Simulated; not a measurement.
# S4Sb4Br4, a composed functional: a self-consistent calculation at fixed positions

Program: an electronic-structure code (development build), plane waves with its own PAW datasets. The cell is a known structure type with other elements put in, at an estimated volume, with no exact symmetry. It was generated, and needn't be a real material.

## Input

Lengths are in Å, energies in eV and positions fractional. Keys for the starting density, mixing and convergence are left out.

```yaml
crystal:
  lattice:
    - [8.33368819, -0.01396729, 0.00699431]
    - [-0.01660654, 9.91129624, 0.01161757]
    - [0.0033656, 0.00470148, 4.00500322]
  atoms:
    - { symbol: S, position: [0.837046, 0.045852, 0.272025] }
    - { symbol: S, position: [0.158589, 0.956646, 0.759484] }
    - { symbol: S, position: [0.348147, 0.445536, 0.26322] }
    - { symbol: S, position: [0.657524, 0.539164, 0.752428] }
    - { symbol: Sb, position: [0.125455, 0.120773, 0.261785] }
    - { symbol: Sb, position: [0.888009, 0.880856, 0.742505] }
    - { symbol: Sb, position: [0.615777, 0.382764, 0.242087] }
    - { symbol: Sb, position: [0.388101, 0.62414, 0.747584] }
    - { symbol: Br, position: [0.514531, 0.829186, 0.258618] }
    - { symbol: Br, position: [0.494316, 0.168199, 0.751094] }
    - { symbol: Br, position: [0.997337, 0.667891, 0.227603] }
    - { symbol: Br, position: [0.997826, 0.332933, 0.760818] }
kpoints:
  mp_grid: { grid: [2, 2, 5], shift: [0.5, 0.0, 0.0] }
magnetization:
  spin_polarized: false
scf:
  occupations: { method: fermi_dirac }
  lower_state_search: "off"
hamiltonian:
  pseudopotentials: { kind: paw }
  xc:
    exchange: { pbe: { weight: 1.0, kappa: 1.046, mu: 0.1309 } }
    correlation: { pbe: { weight: 1.0, beta: 0.0378 } }
basis:
  ecutwfc: 420
```

## Result

- Free energy: -40224.5517 eV per cell, -3352.0460 eV per atom (its zero depends on the PAW datasets)
- Energy extrapolated to zero smearing: -40224.5515 eV per cell
- Valence electrons: 112
- k-points at the start of the run: 10
- Spin: not polarised

Electrons near each atom are the smooth valence density's integral over a sphere (radii in Å: S 1.32, Sb 1.40, Br 1.40). The spheres may overlap, only waves up to 11 Å⁻¹ are summed, and the values aren't ionic charges.

| Atom | Electrons |
|---|---|
| S 1 | 5.29 |
| S 2 | 5.38 |
| S 3 | 5.36 |
| S 4 | 5.39 |
| Sb 5 | 12.90 |
| Sb 6 | 12.99 |
| Sb 7 | 13.05 |
| Sb 8 | 12.91 |
| Br 9 | 5.98 |
| Br 10 | 5.98 |
| Br 11 | 5.99 |
| Br 12 | 5.98 |

Long-wave Fourier components of the smooth valence density, as its integral over the cell times exp(-iG·r), in electrons:

| h k l | d, Å | Re | Im |
|---|---|---|---|
| 0 1 0 | 9.911 | -0.01 | -0.21 |
| 1 0 0 | 8.334 | -0.86 | 0.16 |
| 1 -1 0 | 6.389 | 28.0 | -1.32 |
| 1 1 0 | 6.368 | 25.9 | -0.71 |
| 0 2 0 | 4.956 | 6.80 | 0.47 |
| 1 -2 0 | 4.266 | 22.7 | 0.39 |
| 1 2 0 | 4.253 | -22.4 | 1.44 |
| 2 0 0 | 4.167 | 16.3 | -0.39 |
| 0 0 1 | 4.005 | -0.77 | 0.12 |
| 2 -1 0 | 3.846 | 22.2 | -1.73 |
| 2 1 0 | 3.837 | -25.2 | 1.62 |
| 0 1 1 | 3.716 | -19.9 | 0.47 |
| 0 1 -1 | 3.710 | 16.5 | -0.26 |
| 1 0 1 | 3.612 | 0.03 | 0.96 |

This state isn't known to be the ground state.
